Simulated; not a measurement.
# CuFS2, PBE with spin-orbit coupling: a self-consistent calculation at fixed positions

Program: an electronic-structure code (development build), plane waves with its own PAW datasets. The cell is a known structure type with other elements put in, at an estimated volume. It was generated, and needn't be a real material.

## Input

Lengths are in Å, energies in eV and positions fractional. Keys for the starting density, mixing and convergence are left out.

```yaml
crystal:
  lattice:
    - [3.43155522, 0.0, 0.0]
    - [-1.71577761, 2.97181592, 0.0]
    - [0.0, -1.98120763, 6.14345139]
  atoms:
    - { symbol: Cu, position: [0.1481, 0.2962, 0.4443], spin: 1, spin_axis: [0.0, -0.30693, 0.95173] }
    - { symbol: F, position: [0.0, 0.0, 0.0] }
    - { symbol: S, position: [0.2657, 0.5314, 0.7971] }
    - { symbol: S, position: [0.7425, 0.485, 0.2275] }
kpoints:
  mp_grid: { grid: [6, 6, 3], shift: [0.0, 0.5, 0.0] }
magnetization:
  noncollinear: true
  spin_orbit: true
scf:
  occupations: { method: fermi_dirac }
hamiltonian:
  pseudopotentials: { kind: paw_fr }
  xc: pbe
basis:
  ecutwfc: 420
```

## Result

- Free energy: -9233.3808 eV per cell, -2308.3452 eV per atom (its zero depends on the PAW datasets)
- Energy extrapolated to zero smearing: -9233.3091 eV per cell
- Valence electrons: 38
- k-points at the start of the run: 57
- Spin: spinor wavefunctions, with every site's spin moment under 0.01 μB

Electrons near each atom are the smooth valence density's integral over a sphere (radii in Å: Cu 1.40, F 0.96, S 1.32). The spheres may overlap, only waves up to 11 Å⁻¹ are summed, and the values aren't ionic charges.

| Atom | Electrons |
|---|---|
| Cu 1 | 18.63 |
| F 2 | 6.57 |
| S 3 | 4.97 |
| S 4 | 5.12 |

Long-wave Fourier components of the smooth valence density, as its integral over the cell times exp(-iG·r), in electrons:

| h k l | d, Å | Re | Im |
|---|---|---|---|
| 0 0 1 | 6.144 | -7.88 | -6.20 |
| 0 0 2 | 3.072 | 11.9 | 10.1 |
| 0 1 -1 | 2.934 | 13.5 | 11.5 |
| 1 0 0 | 2.934 | 13.5 | -11.5 |
| 1 -1 0 | 2.934 | 13.5 | 11.5 |
| 0 1 0 | 2.828 | -3.28 | -13.3 |
| 1 0 -1 | 2.828 | -3.28 | 13.3 |
| 1 -1 1 | 2.828 | -3.28 | -13.3 |
| 0 1 -2 | 2.497 | -2.94 | -6.89 |
| 1 0 1 | 2.497 | -2.94 | 6.89 |
| 1 -1 -1 | 2.497 | -2.94 | -6.89 |
| 0 1 1 | 2.314 | 2.89 | 12.7 |
| 1 0 -2 | 2.314 | 2.88 | -12.7 |
| 1 -1 2 | 2.314 | 2.88 | 12.7 |

This state isn't known to be the ground state.
